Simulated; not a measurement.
# La2O2I2, a composed functional: a self-consistent calculation at fixed positions

Program: an electronic-structure code (development build), plane waves with its own PAW datasets. The cell is strained, with displaced atoms. It was generated, and needn't be a real material.

## Input

Lengths are in Å, energies in eV and positions fractional. Keys for the starting density, mixing and convergence are left out.

```yaml
crystal:
  lattice:
    - [4.143799, -0.154905, 0.03293]
    - [-0.154905, 3.974225, 0.008825]
    - [0.07252, 0.019434, 8.935273]
  atoms:
    - { symbol: La, position: [0.988026, 0.49497, 0.130677] }
    - { symbol: La, position: [0.531432, 0.010934, 0.862347] }
    - { symbol: O, position: [0.016313, 0.001405, 0.987557] }
    - { symbol: O, position: [0.464871, 0.511664, 0.023826] }
    - { symbol: I, position: [0.978931, 0.503195, 0.676505] }
    - { symbol: I, position: [0.463368, 0.955691, 0.322798] }
kpoints:
  mp_grid: { grid: [3, 3, 1], shift: [0, 0, 0] }
magnetization:
  spin_polarized: false
scf:
  occupations: { method: fermi_dirac }
hamiltonian:
  pseudopotentials: { kind: paw }
  xc:
    exchange: pbe
    correlation: pbe
    exx: { coeff: 0.142, omega: 0.141 }
basis:
  ecutwfc: 420
```

## Result

The hybrid ran on the mesh above. Its free energy and density were then corrected to a 4×5×2 mesh, by adding the change that a PBE run showed between the two meshes.

- Free energy: -28682.0841 eV per cell, -4780.3474 eV per atom (its zero depends on the PAW datasets)
- Valence electrons: 68
- k-points at the start of the run: 5
- Spin: not polarised

Electrons near each atom are the smooth valence density's integral over a sphere (radii in Å: La 1.40, O 0.95, I 1.40). The spheres may overlap, only waves up to 11 Å⁻¹ are summed, and the values aren't ionic charges.

| Atom | Electrons |
|---|---|
| La 1 | 8.37 |
| La 2 | 8.26 |
| O 3 | 5.75 |
| O 4 | 5.76 |
| I 5 | 15.21 |
| I 6 | 15.21 |

Long-wave Fourier components of the smooth valence density, as the integral over the cell of the density times exp(-iG·r), in electrons:

| h k l | d, Å | Re | Im |
|---|---|---|---|
| 0 0 1 | 8.934 | 10.3 | -0.23 |
| 0 0 2 | 4.467 | -6.92 | -0.88 |
| 1 0 0 | 4.134 | 0.44 | -1.26 |
| 0 1 0 | 3.966 | -0.48 | 3.42 |
| 1 0 1 | 3.776 | -4.30 | 14.1 |
| 1 0 -1 | 3.729 | 4.81 | -14.3 |
| 0 1 1 | 3.632 | 3.00 | -13.2 |
| 0 1 -1 | 3.618 | -2.83 | 10.1 |
| 1 0 2 | 3.059 | 2.77 | -23.3 |
| 1 0 -2 | 3.010 | -1.71 | 20.9 |
| 0 0 3 | 2.978 | 21.6 | -1.24 |
| 1 -1 0 | 2.978 | -19.0 | 0.18 |
| 0 1 2 | 2.974 | -1.79 | 24.2 |
| 0 1 -2 | 2.958 | 1.77 | -27.0 |

This state isn't known to be the ground state.
